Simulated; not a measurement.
# H4P2O8Cs2, PBE: a self-consistent calculation at fixed positions

Program: an electronic-structure code (development build), plane waves with its own PAW datasets. The cell is disordered. It was generated, and needn't be a real material.

## Input

Lengths are in Å, energies in eV and positions fractional. Keys for the starting density, mixing and convergence are left out.

```yaml
crystal:
  lattice:
    - [6.566543, 0.120452, -0.873949]
    - [-0.256817, 6.961129, 0.600157]
    - [-0.567811, 1.030429, 5.379464]
  atoms:
    - { symbol: H, position: [0.603216, 0.663102, 0.75221] }
    - { symbol: H, position: [0.086858, 0.974104, 0.809619] }
    - { symbol: P, position: [0.167625, 0.14911, 0.476653] }
    - { symbol: P, position: [0.041266, 0.493298, 0.72879] }
    - { symbol: H, position: [0.468921, 0.523159, 0.860753] }
    - { symbol: H, position: [0.719804, 0.765795, 0.200274] }
    - { symbol: O, position: [0.001744, 0.336293, 0.109741] }
    - { symbol: O, position: [0.074678, 0.153698, 0.946579] }
    - { symbol: O, position: [0.893617, 0.91725, 0.090982] }
    - { symbol: O, position: [0.976429, 0.777158, 0.443061] }
    - { symbol: Cs, position: [0.672282, 0.067108, 0.514962] }
    - { symbol: Cs, position: [0.326277, 0.615616, 0.265647] }
    - { symbol: O, position: [0.791662, 0.187786, 0.002804] }
    - { symbol: O, position: [0.354341, 0.007974, 0.855804] }
    - { symbol: O, position: [0.22737, 0.833553, 0.649107] }
    - { symbol: O, position: [0.737771, 0.455241, 0.813246] }
kpoints:
  mp_grid: { grid: [3, 3, 4], shift: [0.5, 0.0, 0.5] }
magnetization:
  spin_polarized: false
scf:
  occupations: { method: fermi_dirac }
  lower_state_search: "off"
hamiltonian:
  pseudopotentials: { kind: paw }
  xc: pbe
basis:
  ecutwfc: 420
```

## Result

- Free energy: -17424.3806 eV per cell, -1089.0238 eV per atom (its zero depends on the PAW datasets)
- Energy extrapolated to zero smearing: -17424.2174 eV per cell
- Valence electrons: 80
- k-points at the start of the run: 18
- Spin: not polarised

Electrons near each atom are the smooth valence density's integral over a sphere (radii in Å: H 0.66, P 1.39, O 0.95, Cs 1.40). The spheres may overlap, only waves up to 11 Å⁻¹ are summed, and the values aren't ionic charges.

| Atom | Electrons |
|---|---|
| H 1 | 0.47 |
| H 2 | 0.43 |
| P 3 | 4.06 |
| P 4 | 4.00 |
| H 5 | 0.48 |
| H 6 | 0.45 |
| O 7 | 5.41 |
| O 8 | 5.31 |
| O 9 | 5.27 |
| O 10 | 5.36 |
| Cs 11 | 6.71 |
| Cs 12 | 6.71 |
| O 13 | 5.27 |
| O 14 | 5.35 |
| O 15 | 5.34 |
| O 16 | 5.36 |

Long-wave Fourier components of the smooth valence density, as its integral over the cell times exp(-iG·r), in electrons:

| h k l | d, Å | Re | Im |
|---|---|---|---|
| 0 1 0 | 6.720 | 10.6 | -2.96 |
| 1 0 0 | 6.448 | 17.2 | -0.94 |
| 0 0 1 | 5.156 | 7.13 | 6.08 |
| 0 1 1 | 4.772 | 2.35 | -11.4 |
| 1 1 0 | 4.736 | 9.63 | -5.53 |
| 1 -1 0 | 4.573 | -6.27 | 2.51 |
| 1 0 -1 | 4.568 | 4.82 | 9.52 |
| 1 -1 -1 | 4.232 | -11.4 | 15.6 |
| 1 0 1 | 3.642 | 7.47 | 1.08 |
| 0 1 -1 | 3.637 | -1.90 | -15.1 |
| 1 1 1 | 3.534 | 14.8 | -13.5 |
| 1 1 -1 | 3.444 | -10.2 | -12.2 |
| 0 2 0 | 3.360 | 1.84 | -0.66 |
| 0 2 1 | 3.253 | 2.30 | 10.2 |

This state isn't known to be the ground state.
